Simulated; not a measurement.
# Ga2Be2As4Ge4, PBE: a self-consistent calculation at fixed positions

Program: an electronic-structure code (development build), plane waves with its own PAW datasets. The cell is a known structure type with other elements put in, at an estimated volume. It was generated, and needn't be a real material.

## Input

Lengths are in Å, energies in eV and positions fractional. Keys for the starting density, mixing and convergence are left out.

```yaml
crystal:
  lattice:
    - [0.0, 0.0, 5.713265]
    - [5.85189, 0.0, 0.0]
    - [2.925945, 6.435375, -2.856632]
  atoms:
    - { symbol: Ga, position: [0.75, 0.5, 0.0] }
    - { symbol: Ga, position: [0.25, 0.5, 0.0] }
    - { symbol: Be, position: [0.25, 0.0, 0.0] }
    - { symbol: Be, position: [0.75, 0.0, 0.0] }
    - { symbol: As, position: [0.59463, 0.60684, 0.18926] }
    - { symbol: As, position: [0.40537, 0.39316, 0.81074] }
    - { symbol: As, position: [0.90537, 0.7961, 0.81074] }
    - { symbol: As, position: [0.09463, 0.2039, 0.18926] }
    - { symbol: Ge, position: [0.82584, 0.41583, 0.65168] }
    - { symbol: Ge, position: [0.17416, 0.58417, 0.34832] }
    - { symbol: Ge, position: [0.67416, 0.06751, 0.34832] }
    - { symbol: Ge, position: [0.32584, 0.93249, 0.65168] }
kpoints:
  mp_grid: { grid: [4, 4, 3], shift: [0.0, 0.5, 0.5] }
magnetization:
  spin_polarized: false
scf:
  occupations: { method: cold, width: 0.2402 }
  lower_state_search: "off"
hamiltonian:
  pseudopotentials: { kind: paw }
  xc: pbe
basis:
  ecutwfc: 420
```

## Result

- Free energy: -44346.4139 eV per cell, -3695.5345 eV per atom (its zero depends on the PAW datasets)
- Energy extrapolated to zero smearing: -44346.3996 eV per cell
- Valence electrons: 146
- k-points at the start of the run: 24
- Spin: not polarised

Electrons near each atom are the smooth valence density's integral over a sphere (radii in Å: Ga 1.40, Be 1.31, As 1.40, Ge 1.40). The spheres may overlap, only waves up to 11 Å⁻¹ are summed, and the values aren't ionic charges.

| Atom | Electrons |
|---|---|
| Ga 1 | 13.09 |
| Ga 2 | 13.09 |
| Be 3 | 1.55 |
| Be 4 | 1.55 |
| As 5 | 14.39 |
| As 6 | 14.39 |
| As 7 | 14.39 |
| As 8 | 14.39 |
| Ge 9 | 12.52 |
| Ge 10 | 12.52 |
| Ge 11 | 12.52 |
| Ge 12 | 12.52 |

Long-wave Fourier components of the smooth valence density, as its integral over the cell times exp(-iG·r), in electrons:

| h k l | d, Å | Re | Im |
|---|---|---|---|
| 0 0 1 | 6.435 | 17.4 | 0.00 |
| 0 1 0 | 5.327 | -31.8 | 0.00 |
| 0 1 1 | 5.327 | -31.8 | 0.00 |
| 0 1 2 | 3.460 | -17.5 | 0.00 |
| 0 1 -1 | 3.460 | -17.5 | 0.00 |
| 1 1 1 | 3.451 | -5.13 | 0.00 |
| 1 1 -1 | 3.451 | 5.14 | 0.00 |
| 1 -1 0 | 3.451 | 5.12 | 0.00 |
| 1 -1 -2 | 3.451 | -5.13 | 0.00 |
| 0 0 2 | 3.218 | -23.4 | 0.00 |
| 0 2 1 | 2.926 | -51.2 | 0.00 |
| 2 0 -1 | 2.857 | 57.8 | 0.00 |
| 0 2 0 | 2.664 | 26.8 | 0.00 |
| 0 2 2 | 2.664 | 26.8 | 0.00 |

This state isn't known to be the ground state.
